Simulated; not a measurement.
# Na2As4In2K4, PBE: a self-consistent calculation at fixed positions

Program: an electronic-structure code (development build), plane waves with its own PAW datasets. The cell is strained, with displaced atoms. It was generated, and needn't be a real material.

## Input

Lengths are in Å, energies in eV and positions fractional. Keys for the starting density, mixing and convergence are left out.

```yaml
crystal:
  lattice:
    - [0.053902, -0.052265, 6.618856]
    - [6.843096, -0.022538, 0.053807]
    - [3.369153, 7.551997, -3.341425]
  atoms:
    - { symbol: Na, position: [0.229448, 0.99364, 0.987549] }
    - { symbol: Na, position: [0.759117, 0.028447, 0.995569] }
    - { symbol: As, position: [0.604062, 0.624585, 0.189638] }
    - { symbol: As, position: [0.403042, 0.389219, 0.779252] }
    - { symbol: As, position: [0.845526, 0.796061, 0.770199] }
    - { symbol: As, position: [0.115511, 0.146694, 0.212493] }
    - { symbol: In, position: [0.689618, 0.508557, 0.983399] }
    - { symbol: In, position: [0.259563, 0.499018, 0.999902] }
    - { symbol: K, position: [0.792469, 0.408609, 0.646848] }
    - { symbol: K, position: [0.22867, 0.574241, 0.365066] }
    - { symbol: K, position: [0.636383, 0.104093, 0.328845] }
    - { symbol: K, position: [0.309388, 0.937967, 0.630814] }
kpoints:
  mp_grid: { grid: [3, 3, 3], shift: [0.0, 0.0, 0.0] }
magnetization:
  spin_polarized: false
scf:
  occupations: { method: methfessel_paxton, width: 0.1976 }
  lower_state_search: "off"
hamiltonian:
  pseudopotentials: { kind: paw }
  xc: pbe
basis:
  ecutwfc: 420
```

## Result

- Free energy: -39748.6785 eV per cell, -3312.3899 eV per atom (its zero depends on the PAW datasets)
- Energy extrapolated to zero smearing: -39748.6789 eV per cell
- Valence electrons: 140
- k-points at the start of the run: 14
- Spin: not polarised

Electrons near each atom are the smooth valence density's integral over a sphere (radii in Å: Na 1.40, As 1.40, In 1.40, K 1.40). The spheres may overlap, only waves up to 11 Å⁻¹ are summed, and the values aren't ionic charges.

| Atom | Electrons |
|---|---|
| Na 1 | 8.32 |
| Na 2 | 8.36 |
| As 3 | 14.14 |
| As 4 | 14.14 |
| As 5 | 13.99 |
| As 6 | 13.98 |
| In 7 | 11.64 |
| In 8 | 11.46 |
| K 9 | 7.86 |
| K 10 | 7.85 |
| K 11 | 7.88 |
| K 12 | 7.86 |

Long-wave Fourier components of the smooth valence density, as the integral over the cell of the density times exp(-iG·r), in electrons:

| h k l | d, Å | Re | Im |
|---|---|---|---|
| 0 0 1 | 7.536 | 33.8 | 2.36 |
| 0 1 0 | 6.246 | -14.2 | 0.04 |
| 0 1 1 | 6.215 | -15.0 | -5.06 |
| 1 0 -1 | 6.095 | 2.99 | 3.23 |
| 1 0 0 | 6.025 | -11.9 | 0.44 |
| 1 1 0 | 4.795 | 6.92 | -2.80 |
| 1 -1 -1 | 4.719 | 5.21 | 0.82 |
| 1 1 -1 | 4.075 | 26.9 | 1.73 |
| 0 1 -1 | 4.062 | -0.28 | 5.84 |
| 0 1 2 | 4.037 | 1.10 | -1.94 |
| 1 0 -2 | 4.032 | -1.67 | -3.25 |
| 1 1 1 | 4.017 | -18.7 | -6.59 |
| 1 -1 -2 | 4.012 | -22.8 | 7.83 |
| 1 -1 0 | 3.988 | 32.4 | -2.28 |

This state isn't known to be the ground state.
